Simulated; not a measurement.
# Ca3Ag3As2, a composed functional: a self-consistent calculation at fixed positions

Program: an electronic-structure code (development build), plane waves with its own PAW datasets. The cell is a known structure type with other elements put in, then strained and with its atoms displaced. It was generated, and needn't be a real material.

## Input

Lengths are in Å, energies in eV and positions fractional. Keys for the starting density, mixing and convergence are left out.

```yaml
crystal:
  lattice:
    - [2.952332, 4.989582, -0.03512]
    - [-2.774388, 4.886846, -0.071857]
    - [-2.790056, 1.521319, 6.549592]
  atoms:
    - { symbol: Ca, position: [0.526289, 0.011807, 0.520157] }
    - { symbol: Ag, position: [0.490152, 0.484275, 0.017523] }
    - { symbol: Ag, position: [0.011242, 0.502057, 0.027943] }
    - { symbol: Ag, position: [0.484137, 0.997447, 0.010666] }
    - { symbol: Ca, position: [0.079539, 0.815383, 0.284715] }
    - { symbol: Ca, position: [0.902682, 0.159497, 0.749855] }
    - { symbol: As, position: [0.733765, 0.484448, 0.251878] }
    - { symbol: As, position: [0.251253, 0.510947, 0.738088] }
kpoints:
  mp_grid: { grid: [2, 3, 2], shift: [0, 0, 0] }
magnetization:
  spin_polarized: false
scf:
  occupations: { method: fermi_dirac }
hamiltonian:
  pseudopotentials: { kind: paw }
  xc: { exchange: pbe, correlation: pbe, exx: { coeff: 0.119 } }
basis:
  ecutwfc: 420
```

## Result

The hybrid ran on the mesh above. Its free energy and density were then corrected to a 4×4×3 mesh, by adding the change that a PBE run showed between the two meshes.

- Free energy: -37942.3353 eV per cell, -4742.7919 eV per atom (its zero depends on the PAW datasets)
- Valence electrons: 117
- k-points at the start of the run: 8
- Spin: not polarised

Electrons near each atom are the smooth valence density's integral over a sphere (radii in Å: Ca 1.40, Ag 1.40, As 1.40). The spheres may overlap, only waves up to 11 Å⁻¹ are summed, and the values aren't ionic charges.

| Atom | Electrons |
|---|---|
| Ca 1 | 8.33 |
| Ag 2 | 18.53 |
| Ag 3 | 18.32 |
| Ag 4 | 18.33 |
| Ca 5 | 8.43 |
| Ca 6 | 8.40 |
| As 7 | 14.58 |
| As 8 | 14.30 |

Long-wave Fourier components of the smooth valence density, as its integral over the cell times exp(-iG·r), in electrons:

| h k l | d, Å | Re | Im |
|---|---|---|---|
| 0 0 1 | 6.584 | 40.1 | -4.88 |
| 1 0 0 | 4.876 | -11.9 | -1.86 |
| 1 1 0 | 4.813 | -6.86 | 5.87 |
| 0 1 1 | 4.708 | -11.5 | 3.45 |
| 1 0 -1 | 4.482 | -26.4 | -3.24 |
| 0 1 0 | 4.412 | -25.9 | -1.42 |
| 1 1 1 | 4.376 | -26.8 | -0.69 |
| 1 1 -1 | 3.530 | 6.56 | -1.95 |
| 1 0 1 | 3.525 | 5.99 | -2.83 |
| 0 1 2 | 3.431 | 6.80 | 5.84 |
| 0 0 2 | 3.292 | 12.1 | -9.69 |
| 1 0 -2 | 3.106 | -25.5 | -6.40 |
| 0 1 -1 | 3.104 | -25.7 | -5.97 |
| 1 1 2 | 3.051 | -28.0 | 8.25 |

This state isn't known to be the ground state.
